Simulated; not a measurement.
# Se2W2, LDA: a self-consistent calculation at fixed positions

Program: an electronic-structure code (development build), plane waves with its own PAW datasets. The cell is a known structure type with other elements put in, at an estimated volume. It was generated, and needn't be a real material.

## Input

Lengths are in Å, energies in eV and positions fractional. Keys for the starting density, mixing and convergence are left out.

```yaml
crystal:
  lattice:
    - [1.94431535, 3.36764795, 0.0]
    - [-1.94431535, 3.36764795, 0.0]
    - [0.0, 0.0, 6.32033505]
  atoms:
    - { symbol: Se, position: [0.3333, 0.3334, 0.25] }
    - { symbol: Se, position: [0.6666, 0.6667, 0.75] }
    - { symbol: W, position: [0.0, 0.0, 0.0] }
    - { symbol: W, position: [0.0, 0.0, 0.5] }
kpoints:
  mp_grid: { grid: [5, 5, 3], shift: [0.0, 0.0, 0.5] }
magnetization:
  spin_polarized: false
scf:
  occupations: { method: fermi_dirac }
  lower_state_search: "off"
hamiltonian:
  pseudopotentials: { kind: paw }
  xc: lda
basis:
  ecutwfc: 420
```

## Result

- Free energy: -31022.4438 eV per cell, -7755.6110 eV per atom (its zero depends on the PAW datasets)
- Energy extrapolated to zero smearing: -31022.3446 eV per cell
- Valence electrons: 60
- k-points at the start of the run: 18
- Spin: not polarised

Electrons near each atom are the smooth valence density's integral over a sphere (radii in Å: Se 1.40, W 1.40). The spheres may overlap, only waves up to 11 Å⁻¹ are summed, and the values aren't ionic charges.

| Atom | Electrons |
|---|---|
| Se 1 | 15.13 |
| Se 2 | 15.13 |
| W 3 | 12.18 |
| W 4 | 12.18 |

Long-wave Fourier components of the smooth valence density, as its integral over the cell times exp(-iG·r), in electrons:

| h k l | d, Å | Re | Im |
|---|---|---|---|
| 0 1 0 | 3.368 | 4.86 | 0.00 |
| 1 0 0 | 3.368 | 4.86 | 0.00 |
| 1 1 0 | 3.368 | 4.87 | 0.00 |
| 0 0 2 | 3.160 | -6.94 | 0.00 |
| 0 1 1 | 2.972 | -18.6 | 0.01 |
| 0 1 -1 | 2.972 | 18.6 | -0.01 |
| 1 0 1 | 2.972 | -18.6 | -0.01 |
| 1 0 -1 | 2.972 | 18.6 | 0.01 |
| 1 1 1 | 2.972 | 18.6 | 0.00 |
| 1 1 -1 | 2.972 | -18.6 | 0.00 |
| 0 1 2 | 2.304 | 19.0 | 0.00 |
| 0 1 -2 | 2.304 | 19.0 | 0.00 |
| 1 0 2 | 2.304 | 19.0 | 0.00 |
| 1 0 -2 | 2.304 | 19.0 | 0.00 |

This state isn't known to be the ground state.
